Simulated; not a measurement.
# Fe2Te2S, r2SCAN +U: a self-consistent calculation at fixed positions

Program: an electronic-structure code (development build), plane waves with its own PAW datasets. The cell is a known structure type with other elements put in, at an estimated volume. It was generated, and needn't be a real material.

## Input

Lengths are in Å, energies in eV and positions fractional. Keys for the starting density, mixing and convergence are left out.

```yaml
crystal:
  lattice:
    - [0.0, -1.99598845, 3.35460844]
    - [0.81724562, -1.82101122, -3.35460844]
    - [9.32236873, 0.0, 0.0]
  atoms:
    - { symbol: Fe, position: [0.608, 0.216, 0.176] }
    - { symbol: Fe, position: [0.392, 0.784, 0.824] }
    - { symbol: Te, position: [0.212, 0.424, 0.364] }
    - { symbol: Te, position: [0.788, 0.576, 0.636] }
    - { symbol: S, position: [0.0, 0.0, 0.0] }
kpoints:
  mp_grid: { grid: [5, 6, 2], shift: [0.0, 0.0, 0.5] }
magnetization:
  spin_polarized: true
scf:
  occupations: { method: fermi_dirac }
hamiltonian:
  pseudopotentials: { kind: paw }
  xc: r2scan
  hubbard:
    projectors: all-electron-ortho-atomic
    sites: [{ species: Fe, l: d, u_eff: 4.92 }]
basis:
  ecutwfc: 500
```

## Result

- Free energy: -23864.5300 eV per cell, -4772.9060 eV per atom (its zero depends on the PAW datasets)
- Energy extrapolated to zero smearing: -23864.4884 eV per cell
- Valence electrons: 70
- k-points at the start of the run: 30 (the crystal's symmetry wasn't imposed)
- Spin: collinear
- Total spin moment of the cell: about 6.5 μB

Electrons near each atom are the smooth valence density's integral over a sphere (radii in Å: Fe 1.40, Te 1.40, S 1.32). The spheres may overlap, only waves up to 11 Å⁻¹ are summed, and the values aren't ionic charges. The spin moments are the program's own, from other spheres that don't overlap.

| Atom | Electrons | Spin moment, μB |
|---|---|---|
| Fe 1 | 14.85 | 3.63 |
| Fe 2 | 14.85 | 3.63 |
| Te 3 | 14.08 | -0.30 |
| Te 4 | 14.08 | -0.30 |
| S 5 | 5.27 | -0.03 |

Long-wave Fourier components of the smooth valence density, as its integral over the cell times exp(-iG·r), in electrons:

| h k l | d, Å | Re | Im |
|---|---|---|---|
| 0 0 1 | 9.046 | -0.45 | 0.00 |
| 0 0 2 | 4.523 | -15.3 | 0.00 |
| 1 0 0 | 3.355 | -10.6 | 0.01 |
| 0 1 1 | 3.355 | -10.6 | 0.00 |
| 1 -1 0 | 3.355 | -10.6 | 0.01 |
| 0 1 0 | 3.280 | -9.86 | 0.00 |
| 1 0 1 | 3.280 | -9.82 | 0.07 |
| 1 -1 -1 | 3.280 | -9.81 | 0.07 |
| 1 0 -1 | 3.026 | -6.96 | 0.01 |
| 1 -1 1 | 3.026 | -6.96 | 0.01 |
| 0 1 2 | 3.026 | -6.97 | 0.00 |
| 0 0 3 | 3.015 | -3.74 | 0.00 |
| 0 1 -1 | 2.869 | 40.3 | 0.00 |
| 1 0 2 | 2.869 | 40.5 | 0.03 |

This state isn't known to be the ground state.
